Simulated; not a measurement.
# Cl2B2N2H10, a composed functional: a self-consistent calculation at fixed positions

Program: an electronic-structure code (development build), plane waves with its own PAW datasets. The cell is strained, with displaced atoms. It was generated, and needn't be a real material.

## Input

Lengths are in Å, energies in eV and positions fractional. Keys for the starting density, mixing and convergence are left out.

```yaml
crystal:
  lattice:
    - [3.19857, 3.073991, -0.015633]
    - [3.132366, -2.99907, 0.029014]
    - [-0.016552, 0.062499, -8.056702]
  atoms:
    - { symbol: Cl, position: [0.640149, 0.329712, 0.145394] }
    - { symbol: Cl, position: [0.340062, 0.674712, 0.655895] }
    - { symbol: B, position: [0.856581, 0.139375, 0.973444] }
    - { symbol: B, position: [0.139165, 0.848747, 0.47559] }
    - { symbol: "N", position: [0.10558, 0.900741, 0.043768] }
    - { symbol: "N", position: [0.900329, 0.106093, 0.546399] }
    - { symbol: H, position: [0.984425, 0.321457, 0.910754] }
    - { symbol: H, position: [0.032316, 0.682809, 0.417457] }
    - { symbol: H, position: [0.685283, 0.033778, 0.89751] }
    - { symbol: H, position: [0.305581, 0.981414, 0.407809] }
    - { symbol: H, position: [0.20799, 0.784104, 0.953023] }
    - { symbol: H, position: [0.783573, 0.218169, 0.452521] }
    - { symbol: H, position: [0.01466, 0.744196, 0.113515] }
    - { symbol: H, position: [0.988647, 0.248063, 0.625755] }
    - { symbol: H, position: [0.257387, 0.990431, 0.122638] }
    - { symbol: H, position: [0.746611, 0.010695, 0.615107] }
kpoints:
  mp_grid: { grid: [4, 4, 3], shift: [0.5, 0.0, 0.5] }
magnetization:
  spin_polarized: false
scf:
  occupations: { method: cold, width: 0.0187 }
  lower_state_search: "off"
hamiltonian:
  pseudopotentials: { kind: paw }
  xc: { exchange: rpbe, correlation: lda }
basis:
  ecutwfc: 420
```

## Result

- Free energy: -3481.1517 eV per cell, -217.5720 eV per atom (its zero depends on the PAW datasets)
- Energy extrapolated to zero smearing: -3481.1517 eV per cell
- Valence electrons: 40
- k-points at the start of the run: 24
- Spin: not polarised

Electrons near each atom are the smooth valence density's integral over a sphere (radii in Å: Cl 1.28, B 1.15, N 1.02, H 0.66). The spheres may overlap, only waves up to 11 Å⁻¹ are summed, and the values aren't ionic charges.

| Atom | Electrons |
|---|---|
| Cl 1 | 6.40 |
| Cl 2 | 6.39 |
| B 3 | 3.92 |
| B 4 | 4.02 |
| N 5 | 5.71 |
| N 6 | 5.69 |
| H 7 | 0.91 |
| H 8 | 1.02 |
| H 9 | 0.92 |
| H 10 | 0.92 |
| H 11 | 1.03 |
| H 12 | 0.93 |
| H 13 | 1.04 |
| H 14 | 1.05 |
| H 15 | 0.97 |
| H 16 | 1.04 |

Long-wave Fourier components of the smooth valence density, as its integral over the cell times exp(-iG·r), in electrons:

| h k l | d, Å | Re | Im |
|---|---|---|---|
| 0 0 1 | 8.056 | 0.32 | 0.47 |
| 1 0 0 | 4.432 | 6.09 | -0.59 |
| 0 1 0 | 4.332 | 7.07 | -0.05 |
| 0 0 2 | 4.028 | 10.2 | -11.0 |
| 1 0 1 | 3.897 | 2.14 | 2.30 |
| 1 0 -1 | 3.870 | -3.14 | 1.45 |
| 0 1 -1 | 3.838 | 3.17 | -2.44 |
| 0 1 1 | 3.794 | -3.25 | -2.24 |
| 1 1 0 | 3.165 | 18.1 | 0.28 |
| 1 -1 0 | 3.036 | -4.86 | -0.30 |
| 1 0 2 | 2.993 | 8.25 | 1.74 |
| 0 1 -2 | 2.971 | 7.80 | -0.91 |
| 1 0 -2 | 2.969 | 8.43 | -1.28 |
| 1 1 -1 | 2.950 | -0.57 | 0.28 |

This state isn't known to be the ground state.
